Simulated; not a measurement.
# GdCuIr3, r2SCAN: a self-consistent calculation at fixed positions

Program: an electronic-structure code (development build), plane waves with its own PAW datasets. The cell is a known structure type with other elements put in, then strained and with its atoms displaced. It was generated, and needn't be a real material.

## Input

Lengths are in Å, energies in eV and positions fractional. Keys for the starting density, mixing and convergence are left out.

```yaml
crystal:
  lattice:
    - [0.029069, 4.144217, 0.026655]
    - [4.051369, 0.029069, 0.03443]
    - [1.996199, 2.052564, -4.951797]
  atoms:
    - { symbol: Gd, position: [0.145844, 0.107589, 0.759612] }
    - { symbol: Cu, position: [0.510865, 0.470541, 0.991303] }
    - { symbol: Ir, position: [0.847113, 0.350659, 0.267479] }
    - { symbol: Ir, position: [0.39898, 0.898164, 0.261499] }
    - { symbol: Ir, position: [0.731672, 0.735535, 0.514153] }
kpoints:
  mp_grid: { grid: [5, 5, 4], shift: [0.0, 0.0, 0.5] }
magnetization:
  spin_polarized: false
scf:
  occupations: { method: fermi_dirac }
  lower_state_search: standard
hamiltonian:
  pseudopotentials: { kind: paw }
  xc: r2scan
basis:
  ecutwfc: 500
```

## Result

- Free energy: -51814.7087 eV per cell, -10362.9417 eV per atom (its zero depends on the PAW datasets)
- Energy extrapolated to zero smearing: -51814.5763 eV per cell
- Valence electrons: 88
- k-points at the start of the run: 50
- Spin: not polarised

Electrons near each atom are the smooth valence density's integral over a sphere (radii in Å: Gd 1.40, Cu 1.40, Ir 1.40). The spheres may overlap, only waves up to 11 Å⁻¹ are summed, and the values aren't ionic charges.

| Atom | Electrons |
|---|---|
| Gd 1 | 15.86 |
| Cu 2 | 19.32 |
| Ir 3 | 16.39 |
| Ir 4 | 16.44 |
| Ir 5 | 16.66 |

Long-wave Fourier components of the smooth valence density, as its integral over the cell times exp(-iG·r), in electrons:

| h k l | d, Å | Re | Im |
|---|---|---|---|
| 0 0 1 | 4.981 | 1.64 | -11.0 |
| 1 0 0 | 3.844 | -12.6 | 5.90 |
| 1 0 1 | 3.808 | -2.66 | -2.57 |
| 0 1 0 | 3.775 | -4.51 | -1.32 |
| 0 1 1 | 3.730 | -9.51 | -8.50 |
| 1 1 1 | 2.917 | 15.5 | 4.19 |
| 1 -1 0 | 2.877 | 14.1 | -5.90 |
| 1 0 -1 | 2.608 | -20.7 | -15.1 |
| 0 1 -1 | 2.590 | -15.4 | -15.3 |
| 1 0 2 | 2.575 | -16.3 | 14.0 |
| 0 1 2 | 2.547 | -19.4 | 12.3 |
| 1 1 0 | 2.541 | 5.30 | -24.8 |
| 1 -1 1 | 2.494 | 8.88 | 22.4 |
| 1 1 2 | 2.494 | 8.68 | 26.7 |

This state isn't known to be the ground state.
